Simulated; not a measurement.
# Cs2Ni2Cl6, PBE +U: a self-consistent calculation at fixed positions

Program: an electronic-structure code (development build), plane waves with its own PAW datasets. The cell is strained, with displaced atoms. It was generated, and needn't be a real material.

## Input

Lengths are in Å, energies in eV and positions fractional. Keys for the starting density, mixing and convergence are left out.

```yaml
crystal:
  lattice:
    - [3.635012, 6.29701, -0.002951]
    - [-3.638982, 6.299302, -0.003285]
    - [0.000278, -0.002989, 6.031771]
  atoms:
    - { symbol: Cs, position: [0.305784, 0.372101, 0.770111], spin: 0.0 }
    - { symbol: Cs, position: [0.64126, 0.676001, 0.232889], spin: 0.0 }
    - { symbol: Ni, position: [0.973958, 0.038011, 0.982403], spin: 2.0 }
    - { symbol: Ni, position: [0.995848, 0.99563, 0.524861], spin: -2.0 }
    - { symbol: Cl, position: [0.130704, 0.167918, 0.288704], spin: 0.0 }
    - { symbol: Cl, position: [0.820726, 0.345369, 0.785536], spin: 0.0 }
    - { symbol: Cl, position: [0.680901, 0.170692, 0.242507], spin: 0.0 }
    - { symbol: Cl, position: [0.835002, 0.853018, 0.792551], spin: 0.0 }
    - { symbol: Cl, position: [0.191399, 0.641088, 0.217683], spin: 0.0 }
    - { symbol: Cl, position: [0.328288, 0.874822, 0.725045], spin: 0.0 }
kpoints:
  mp_grid: { grid: [3, 3, 3], shift: [0.0, 0.0, 0.0] }
magnetization:
  spin_polarized: true
scf:
  occupations: { method: fermi_dirac }
  lower_state_search: "off"
hamiltonian:
  pseudopotentials: { kind: paw }
  xc: pbe
  hubbard: { projectors: atomic, sites: [{ species: Ni, l: d, u_eff: 5.98 }] }
basis:
  ecutwfc: 420
```

## Result

- Free energy: -29506.5084 eV per cell, -2950.6508 eV per atom (its zero depends on the PAW datasets)
- Energy extrapolated to zero smearing: -29506.5084 eV per cell
- Valence electrons: 96
- k-points at the start of the run: 14
- Spin: collinear
- Total spin moment of the cell: about 0.0 μB

Electrons near each atom are the smooth valence density's integral over a sphere (radii in Å: Cs 1.40, Ni 1.38, Cl 1.28). The spheres may overlap, only waves up to 11 Å⁻¹ are summed, and the values aren't ionic charges. The spin moments are the program's own, from other spheres that don't overlap.

| Atom | Electrons | Spin moment, μB |
|---|---|---|
| Cs 1 | 6.69 | 0.00 |
| Cs 2 | 6.69 | 0.00 |
| Ni 3 | 17.12 | 1.66 |
| Ni 4 | 16.91 | -1.69 |
| Cl 5 | 6.21 | -0.02 |
| Cl 6 | 6.25 | 0.02 |
| Cl 7 | 6.21 | 0.01 |
| Cl 8 | 6.23 | 0.01 |
| Cl 9 | 6.18 | 0.00 |
| Cl 10 | 6.20 | -0.02 |

Long-wave Fourier components of the smooth valence density, as its integral over the cell times exp(-iG·r), in electrons:

| h k l | d, Å | Re | Im |
|---|---|---|---|
| 0 1 0 | 6.301 | 31.4 | -4.06 |
| 1 1 0 | 6.298 | 34.6 | -1.49 |
| 1 0 0 | 6.297 | 32.8 | 2.68 |
| 0 0 1 | 6.032 | 3.67 | 4.11 |
| 1 1 -1 | 4.358 | 1.37 | -0.55 |
| 0 1 -1 | 4.358 | -2.90 | -7.56 |
| 1 0 -1 | 4.357 | -0.11 | 0.22 |
| 0 1 1 | 4.356 | -2.24 | 2.09 |
| 1 0 1 | 4.355 | 0.80 | 9.70 |
| 1 1 1 | 4.354 | -0.45 | 3.45 |
| 1 2 0 | 3.637 | 27.0 | -7.32 |
| 1 -1 0 | 3.637 | 26.9 | 9.51 |
| 2 1 0 | 3.635 | 28.6 | 4.14 |
| 0 2 0 | 3.150 | 16.6 | -4.16 |

This state isn't known to be the ground state.
